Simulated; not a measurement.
# Sr2F8Cu2Si, BLYP: a self-consistent calculation at fixed positions

Program: an electronic-structure code (development build), plane waves with its own PAW datasets. The cell is a crystal's, with a point defect. It was generated, and needn't be a real material.

## Input

Lengths are in Å, energies in eV and positions fractional. Keys for the starting density, mixing and convergence are left out.

```yaml
crystal:
  lattice:
    - [-0.059176, 5.964614, 0.038297]
    - [5.870112, -0.059176, 0.055928]
    - [2.852583, 2.916506, -5.555748]
  atoms:
    - { symbol: Sr, position: [0.255254, 0.2791, 0.495467] }
    - { symbol: Sr, position: [0.760761, 0.752986, 0.497105] }
    - { symbol: F, position: [0.788662, 0.290791, 0.737465] }
    - { symbol: F, position: [0.277307, 0.462459, 0.757928] }
    - { symbol: F, position: [0.46337, 0.96168, 0.753549] }
    - { symbol: F, position: [0.9644, 0.786918, 0.76502] }
    - { symbol: F, position: [0.711648, 0.532667, 0.245994] }
    - { symbol: F, position: [0.193312, 0.718922, 0.245539] }
    - { symbol: F, position: [0.046524, 0.198476, 0.263184] }
    - { symbol: F, position: [0.550439, 0.040777, 0.244771] }
    - { symbol: Cu, position: [0.501678, 0.007412, 0.999562] }
    - { symbol: Cu, position: [0.008921, 0.496462, 0.992387] }
    - { symbol: Si, position: [0.873385, 0.081089, 0.010088] }
kpoints:
  mp_grid: { grid: [4, 4, 3], shift: [0.0, 0.0, 0.0] }
magnetization:
  spin_polarized: false
scf:
  occupations: { method: fermi_dirac }
  lower_state_search: "off"
hamiltonian:
  pseudopotentials: { kind: paw }
  xc: blyp
total_charge: -2
basis:
  ecutwfc: 420
```

## Result

- Free energy: -27498.7991 eV per cell, -2115.2922 eV per atom (its zero depends on the PAW datasets)
- Energy extrapolated to zero smearing: -27498.6868 eV per cell
- Valence electrons: 120
- k-points at the start of the run: 26
- Spin: not polarised

Electrons near each atom are the smooth valence density's integral over a sphere (radii in Å: Sr 1.40, F 0.96, Cu 1.40, Si 1.40). The spheres may overlap, only waves up to 11 Å⁻¹ are summed, and the values aren't ionic charges.

| Atom | Electrons |
|---|---|
| Sr 1 | 8.08 |
| Sr 2 | 8.11 |
| F 3 | 6.77 |
| F 4 | 6.77 |
| F 5 | 6.73 |
| F 6 | 6.73 |
| F 7 | 6.73 |
| F 8 | 6.73 |
| F 9 | 6.73 |
| F 10 | 6.80 |
| Cu 11 | 19.19 |
| Cu 12 | 19.24 |
| Si 13 | 3.76 |

Long-wave Fourier components of the smooth valence density, as its integral over the cell times exp(-iG·r), in electrons:

| h k l | d, Å | Re | Im |
|---|---|---|---|
| 0 0 1 | 5.602 | 23.2 | 0.34 |
| 1 0 0 | 5.293 | 3.60 | 1.36 |
| 0 1 0 | 5.240 | 1.63 | -2.26 |
| 1 0 1 | 5.236 | 1.89 | 0.84 |
| 0 1 1 | 5.158 | 3.11 | -2.47 |
| 1 -1 0 | 4.226 | -32.6 | 2.33 |
| 1 1 1 | 4.141 | -31.3 | -0.02 |
| 1 -1 1 | 3.381 | -41.6 | -1.39 |
| 1 1 0 | 3.367 | -39.4 | 4.03 |
| 1 -1 -1 | 3.366 | -39.2 | 3.04 |
| 1 1 2 | 3.295 | -40.1 | -0.64 |
| 1 0 -1 | 3.184 | -0.11 | -0.36 |
| 0 1 -1 | 3.178 | 2.08 | 1.19 |
| 1 0 2 | 3.147 | 1.91 | 3.09 |

This state isn't known to be the ground state.
